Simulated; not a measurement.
# TaNi, PBE: a self-consistent calculation at fixed positions

Program: an electronic-structure code (development build), plane waves with its own PAW datasets. The cell is a crystal's, with a point defect. It was generated, and needn't be a real material.

## Input

Lengths are in Å, energies in eV and positions fractional. Keys for the starting density, mixing and convergence are left out.

```yaml
crystal:
  lattice:
    - [3.127711, -0.001514, -0.000618]
    - [-0.001514, 3.106286, 0.024381]
    - [-0.000618, 0.024381, 3.111007]
  atoms:
    - { symbol: Ta, position: [0.461842, 0.572283, 0.547278] }
    - { symbol: Ni, position: [0.977072, 0.974139, 0.93537] }
kpoints:
  mp_grid: { grid: [6, 6, 6], shift: [0.0, 0.0, 0.5] }
magnetization:
  spin_polarized: false
scf:
  occupations: { method: fermi_dirac }
  lower_state_search: "off"
hamiltonian:
  pseudopotentials: { kind: paw }
  xc: pbe
basis:
  ecutwfc: 420
```

## Result

- Free energy: -15771.8338 eV per cell, -7885.9169 eV per atom (its zero depends on the PAW datasets)
- Energy extrapolated to zero smearing: -15771.7956 eV per cell
- Valence electrons: 31
- k-points at the start of the run: 108
- Spin: not polarised

Electrons near each atom are the smooth valence density's integral over a sphere (radii in Å: Ta 1.40, Ni 1.38). The spheres may overlap, only waves up to 11 Å⁻¹ are summed, and the values aren't ionic charges.

| Atom | Electrons |
|---|---|
| Ta 1 | 11.31 |
| Ni 2 | 18.13 |

Long-wave Fourier components of the smooth valence density, as its integral over the cell times exp(-iG·r), in electrons:

| h k l | d, Å | Re | Im |
|---|---|---|---|
| 1 0 0 | 3.128 | 7.09 | 0.36 |
| 0 0 1 | 3.111 | 6.22 | 7.55 |
| 0 1 0 | 3.106 | 7.57 | 5.29 |
| 0 1 1 | 2.215 | 12.5 | 3.30 |
| 1 0 -1 | 2.206 | 14.4 | -0.82 |
| 1 0 1 | 2.205 | 13.7 | 5.66 |
| 1 -1 0 | 2.205 | 14.4 | 2.42 |
| 1 1 0 | 2.203 | 14.8 | 2.53 |
| 0 1 -1 | 2.181 | 14.8 | -3.33 |
| 1 -1 -1 | 1.809 | 7.08 | -6.23 |
| 1 1 1 | 1.807 | 4.73 | 7.54 |
| 1 -1 1 | 1.789 | 6.21 | 2.51 |
| 1 1 -1 | 1.789 | 6.66 | -1.15 |
| 2 0 0 | 1.564 | 9.49 | 3.17 |

This state isn't known to be the ground state.
